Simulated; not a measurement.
# Li2P2H4O4, a composed functional: a self-consistent calculation at fixed positions

Program: an electronic-structure code (development build), plane waves with its own PAW datasets. The cell is a known structure type with other elements put in, at an estimated volume, with no exact symmetry. It was generated, and needn't be a real material.

## Input

Lengths are in Å, energies in eV and positions fractional. Keys for the starting density, mixing and convergence are left out.

```yaml
crystal:
  lattice:
    - [-0.28401989, 5.38039299, 0.01015449]
    - [4.84900594, -2.94037141, 0.02261696]
    - [2.02605639, -0.12152004, -6.31958997]
  atoms:
    - { symbol: Li, position: [0.236945, 0.990772, 0.015861] }
    - { symbol: Li, position: [0.779046, 0.002247, 0.996109] }
    - { symbol: P, position: [0.803851, 0.610081, 0.727181] }
    - { symbol: P, position: [0.163823, 0.375177, 0.277131] }
    - { symbol: H, position: [0.665579, 0.720967, 0.566327] }
    - { symbol: H, position: [0.948379, 0.269, 0.410123] }
    - { symbol: H, position: [0.354507, 0.314624, 0.421401] }
    - { symbol: H, position: [0.028013, 0.690094, 0.582153] }
    - { symbol: O, position: [0.913848, 0.830511, 0.867546] }
    - { symbol: O, position: [0.08043, 0.154005, 0.131367] }
    - { symbol: O, position: [0.635565, 0.288522, 0.860987] }
    - { symbol: O, position: [0.387274, 0.741676, 0.142437] }
kpoints:
  mp_grid: { grid: [4, 4, 3], shift: [0.0, 0.0, 0.0] }
magnetization:
  spin_polarized: false
scf:
  occupations: { method: fermi_dirac }
  lower_state_search: "off"
hamiltonian:
  pseudopotentials: { kind: paw }
  xc: { exchange: { pbe: 0.89, b88: 0.11 }, correlation: pbe }
basis:
  ecutwfc: 420
```

## Result

- Free energy: -4259.7340 eV per cell, -354.9778 eV per atom (its zero depends on the PAW datasets)
- Energy extrapolated to zero smearing: -4259.7340 eV per cell
- Valence electrons: 44
- k-points at the start of the run: 26
- Spin: not polarised

Electrons near each atom are the smooth valence density's integral over a sphere (radii in Å: Li 1.40, P 1.39, H 0.66, O 0.95). The spheres may overlap, only waves up to 11 Å⁻¹ are summed, and the values aren't ionic charges.

| Atom | Electrons |
|---|---|
| Li 1 | 3.97 |
| Li 2 | 4.32 |
| P 3 | 7.45 |
| P 4 | 6.49 |
| H 5 | 0.72 |
| H 6 | 0.92 |
| H 7 | 0.71 |
| H 8 | 0.82 |
| O 9 | 5.84 |
| O 10 | 5.80 |
| O 11 | 5.88 |
| O 12 | 5.70 |

Long-wave Fourier components of the smooth valence density, as its integral over the cell times exp(-iG·r), in electrons:

| h k l | d, Å | Re | Im |
|---|---|---|---|
| 0 0 1 | 6.331 | 15.8 | -0.30 |
| 1 -1 0 | 4.812 | 6.40 | -0.29 |
| 0 1 0 | 4.474 | 3.52 | 0.41 |
| 1 0 0 | 4.408 | 5.34 | 1.08 |
| 0 1 1 | 4.309 | 4.93 | -1.16 |
| 1 -1 -1 | 4.177 | -13.9 | -0.81 |
| 1 0 1 | 3.888 | -13.3 | 0.40 |
| 1 -1 1 | 3.559 | 15.7 | -0.28 |
| 1 0 -1 | 3.397 | 14.1 | 0.22 |
| 0 1 -1 | 3.228 | 10.0 | 1.47 |
| 0 0 2 | 3.166 | -0.71 | -0.06 |
| 0 1 2 | 3.048 | 9.43 | -1.48 |
| 1 -1 -2 | 2.871 | -8.45 | -0.14 |
| 1 -2 -1 | 2.796 | -1.36 | 0.37 |

This state isn't known to be the ground state.
